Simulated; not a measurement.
# Al4Zn2Cl8, a composed functional: a self-consistent calculation at fixed positions

Program: an electronic-structure code (development build), plane waves with its own PAW datasets. The cell is a known structure type with other elements put in, then strained and with its atoms displaced. It was generated, and needn't be a real material.

## Input

Lengths are in Å, energies in eV and positions fractional. Keys for the starting density, mixing and convergence are left out.

```yaml
crystal:
  lattice:
    - [-0.068111, 5.054071, 5.168227]
    - [5.126925, -0.04484, 5.144956]
    - [5.21127, 5.115145, -0.129184]
  atoms:
    - { symbol: Al, position: [0.00642, 0.989633, 0.013858] }
    - { symbol: Al, position: [0.494516, 0.997409, 0.012181] }
    - { symbol: Al, position: [0.018135, 0.991958, 0.526955] }
    - { symbol: Al, position: [0.030955, 0.474034, 0.992218] }
    - { symbol: Zn, position: [0.3591, 0.386172, 0.390819] }
    - { symbol: Zn, position: [0.605577, 0.62076, 0.622972] }
    - { symbol: Cl, position: [0.231755, 0.24894, 0.236831] }
    - { symbol: Cl, position: [0.215702, 0.772818, 0.752487] }
    - { symbol: Cl, position: [0.244335, 0.271213, 0.753978] }
    - { symbol: Cl, position: [0.753187, 0.206379, 0.771326] }
    - { symbol: Cl, position: [0.806351, 0.212086, 0.240427] }
    - { symbol: Cl, position: [0.768265, 0.778896, 0.777386] }
    - { symbol: Cl, position: [0.231882, 0.804228, 0.252462] }
    - { symbol: Cl, position: [0.775028, 0.719454, 0.229609] }
kpoints:
  mp_grid: { grid: [3, 3, 3], shift: [0.5, 0.5, 0.0] }
magnetization:
  spin_polarized: false
scf:
  occupations: { method: fermi_dirac }
  lower_state_search: "off"
hamiltonian:
  pseudopotentials: { kind: paw }
  xc: { exchange: { b88: 0.12, rpbe: 0.88 }, correlation: lyp }
basis:
  ecutwfc: 420
```

## Result

- Free energy: -17491.2578 eV per cell, -1249.3756 eV per atom (its zero depends on the PAW datasets)
- Energy extrapolated to zero smearing: -17491.1210 eV per cell
- Valence electrons: 92
- k-points at the start of the run: 14
- Spin: not polarised

Electrons near each atom are the smooth valence density's integral over a sphere (radii in Å: Al 1.40, Zn 1.40, Cl 1.28). The spheres may overlap, only waves up to 11 Å⁻¹ are summed, and the values aren't ionic charges.

| Atom | Electrons |
|---|---|
| Al 1 | 2.20 |
| Al 2 | 2.20 |
| Al 3 | 2.33 |
| Al 4 | 2.26 |
| Zn 5 | 11.32 |
| Zn 6 | 11.24 |
| Cl 7 | 6.40 |
| Cl 8 | 6.45 |
| Cl 9 | 6.40 |
| Cl 10 | 6.37 |
| Cl 11 | 6.34 |
| Cl 12 | 6.36 |
| Cl 13 | 6.40 |
| Cl 14 | 6.32 |

Long-wave Fourier components of the smooth valence density, as its integral over the cell times exp(-iG·r), in electrons:

| h k l | d, Å | Re | Im |
|---|---|---|---|
| 0 0 1 | 6.082 | -8.62 | 0.74 |
| 1 0 0 | 5.986 | -5.02 | -2.60 |
| 0 1 0 | 5.954 | -7.12 | 0.11 |
| 1 1 1 | 5.885 | 1.45 | 1.54 |
| 1 1 0 | 5.219 | 1.16 | 1.20 |
| 0 1 1 | 5.202 | 2.23 | -0.04 |
| 1 0 1 | 5.106 | 1.55 | 0.32 |
| 1 0 -1 | 3.739 | 19.3 | 5.71 |
| 0 1 -1 | 3.688 | 19.4 | -0.05 |
| 1 1 2 | 3.649 | -19.6 | -0.24 |
| 1 -1 0 | 3.639 | 19.9 | 2.70 |
| 1 2 1 | 3.631 | -19.9 | -3.35 |
| 2 1 1 | 3.613 | -19.5 | -3.52 |
| 1 1 -1 | 3.184 | -9.67 | -1.52 |

This state isn't known to be the ground state.
